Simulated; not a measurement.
# Ge2Ag2Ba, a composed functional: a self-consistent calculation at fixed positions

Program: an electronic-structure code (development build), plane waves with its own PAW datasets. The cell is strained, with displaced atoms. It was generated, and needn't be a real material.

## Input

Lengths are in Å, energies in eV and positions fractional. Keys for the starting density, mixing and convergence are left out.

```yaml
crystal:
  lattice:
    - [-0.002257, 4.619462, -0.001615]
    - [4.612217, -0.002257, 0.003057]
    - [2.301412, 2.310487, -5.388076]
  atoms:
    - { symbol: Ge, position: [0.34469, 0.392225, 0.254846] }
    - { symbol: Ge, position: [0.625304, 0.61098, 0.729955] }
    - { symbol: Ag, position: [0.742366, 0.281239, 0.465038] }
    - { symbol: Ag, position: [0.2297, 0.798813, 0.498443] }
    - { symbol: Ba, position: [0.047927, 0.990124, 0.019679] }
kpoints:
  mp_grid: { grid: [4, 4, 4], shift: [0.0, 0.0, 0.5] }
magnetization:
  spin_polarized: false
scf:
  occupations: { method: gaussian, width: 0.0144 }
  lower_state_search: "off"
hamiltonian:
  pseudopotentials: { kind: paw }
  xc:
    exchange: { pbe: { weight: 1.0, kappa: 1.118, mu: 0.178 } }
    correlation: { pbe: { weight: 1.0, beta: 0.0503 } }
basis:
  ecutwfc: 420
```

## Result

- Free energy: -29620.1465 eV per cell, -5924.0293 eV per atom (its zero depends on the PAW datasets)
- Energy extrapolated to zero smearing: -29620.1465 eV per cell
- Valence electrons: 76
- k-points at the start of the run: 32
- Spin: not polarised

Electrons near each atom are the smooth valence density's integral over a sphere (radii in Å: Ge 1.40, Ag 1.40, Ba 1.40). The spheres may overlap, only waves up to 11 Å⁻¹ are summed, and the values aren't ionic charges.

| Atom | Electrons |
|---|---|
| Ge 1 | 12.96 |
| Ge 2 | 12.85 |
| Ag 3 | 18.22 |
| Ag 4 | 18.19 |
| Ba 5 | 7.42 |

Long-wave Fourier components of the smooth valence density, as its integral over the cell times exp(-iG·r), in electrons:

| h k l | d, Å | Re | Im |
|---|---|---|---|
| 0 0 1 | 5.389 | -27.8 | -4.72 |
| 1 0 1 | 4.247 | -9.21 | -4.23 |
| 1 0 0 | 4.245 | -7.89 | -2.93 |
| 0 1 0 | 4.242 | -10.4 | 0.11 |
| 0 1 1 | 4.238 | -12.3 | -0.16 |
| 1 -1 0 | 3.265 | -1.68 | -8.19 |
| 1 1 1 | 3.262 | -2.85 | 2.57 |
| 1 0 2 | 2.837 | 12.4 | -0.22 |
| 0 1 -1 | 2.836 | 17.0 | -0.63 |
| 1 0 -1 | 2.835 | 14.8 | 0.26 |
| 0 1 2 | 2.832 | 25.3 | 0.68 |
| 1 -1 1 | 2.795 | 26.2 | 9.46 |
| 1 1 0 | 2.791 | 26.4 | -4.58 |
| 1 -1 -1 | 2.791 | 20.7 | 4.25 |

This state isn't known to be the ground state.
